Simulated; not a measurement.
# Mn4Zn2Si2S8, PBE: a self-consistent calculation at fixed positions

Program: an electronic-structure code (development build), plane waves with its own PAW datasets. The cell is a known structure type with other elements put in, then strained and with its atoms displaced. It was generated, and needn't be a real material.

## Input

Lengths are in Å, energies in eV and positions fractional. Keys for the starting density, mixing and convergence are left out.

```yaml
crystal:
  lattice:
    - [7.307264, 0.039014, -0.069785]
    - [0.033572, 6.419056, -0.006164]
    - [-0.057606, -0.005913, 5.981952]
  atoms:
    - { symbol: Mn, position: [0.249366, 0.176681, 0.329187] }
    - { symbol: Mn, position: [0.269926, 0.823176, 0.8348] }
    - { symbol: Mn, position: [0.745366, 0.181038, 0.32257] }
    - { symbol: Mn, position: [0.749653, 0.818081, 0.844549] }
    - { symbol: Zn, position: [0.020292, 0.336254, 0.864368] }
    - { symbol: Zn, position: [0.4925, 0.669062, 0.328047] }
    - { symbol: Si, position: [0.016132, 0.673157, 0.333074] }
    - { symbol: Si, position: [0.508779, 0.330055, 0.84628] }
    - { symbol: S, position: [0.991931, 0.349362, 0.456479] }
    - { symbol: S, position: [0.488274, 0.64661, 0.978075] }
    - { symbol: S, position: [0.016081, 0.669259, 0.998191] }
    - { symbol: S, position: [0.480518, 0.330185, 0.475242] }
    - { symbol: S, position: [0.258905, 0.168842, 0.961859] }
    - { symbol: S, position: [0.248261, 0.829652, 0.470132] }
    - { symbol: S, position: [0.744541, 0.173739, 0.978699] }
    - { symbol: S, position: [0.751752, 0.801772, 0.434997] }
kpoints:
  mp_grid: { grid: [3, 3, 3], shift: [0.0, 0.0, 0.0] }
magnetization:
  spin_polarized: false
scf:
  occupations: { method: fermi_dirac }
  lower_state_search: "off"
hamiltonian:
  pseudopotentials: { kind: paw }
  xc: pbe
basis:
  ecutwfc: 420
```

## Result

- Free energy: -30721.4632 eV per cell, -1920.0914 eV per atom (its zero depends on the PAW datasets)
- Energy extrapolated to zero smearing: -30721.1692 eV per cell
- Valence electrons: 140
- k-points at the start of the run: 14
- Spin: not polarised

Electrons near each atom are the smooth valence density's integral over a sphere (radii in Å: Mn 1.40, Zn 1.40, Si 1.40, S 1.32). The spheres may overlap, only waves up to 11 Å⁻¹ are summed, and the values aren't ionic charges.

| Atom | Electrons |
|---|---|
| Mn 1 | 14.87 |
| Mn 2 | 14.93 |
| Mn 3 | 14.83 |
| Mn 4 | 14.41 |
| Zn 5 | 11.63 |
| Zn 6 | 11.94 |
| Si 7 | 4.14 |
| Si 8 | 3.86 |
| S 9 | 5.57 |
| S 10 | 5.82 |
| S 11 | 5.73 |
| S 12 | 5.65 |
| S 13 | 5.72 |
| S 14 | 5.70 |
| S 15 | 5.75 |
| S 16 | 5.54 |

Long-wave Fourier components of the smooth valence density, as its integral over the cell times exp(-iG·r), in electrons:

| h k l | d, Å | Re | Im |
|---|---|---|---|
| 1 0 0 | 7.306 | -2.57 | -3.25 |
| 0 1 0 | 6.419 | 7.81 | 0.47 |
| 0 0 1 | 5.981 | 4.72 | -5.08 |
| 1 1 0 | 4.848 | -1.52 | -13.6 |
| 1 -1 0 | 4.797 | -0.79 | 13.6 |
| 1 0 -1 | 4.672 | 5.68 | -9.68 |
| 1 0 1 | 4.585 | 10.1 | 11.0 |
| 0 1 -1 | 4.380 | 20.4 | 9.75 |
| 0 1 1 | 4.372 | -20.2 | 10.5 |
| 1 1 -1 | 3.792 | -5.21 | 6.66 |
| 1 -1 -1 | 3.763 | -4.00 | 8.72 |
| 1 1 1 | 3.740 | -3.84 | -7.48 |
| 1 -1 1 | 3.722 | -3.82 | -2.08 |
| 2 0 0 | 3.653 | -24.9 | 1.26 |

This state isn't known to be the ground state.
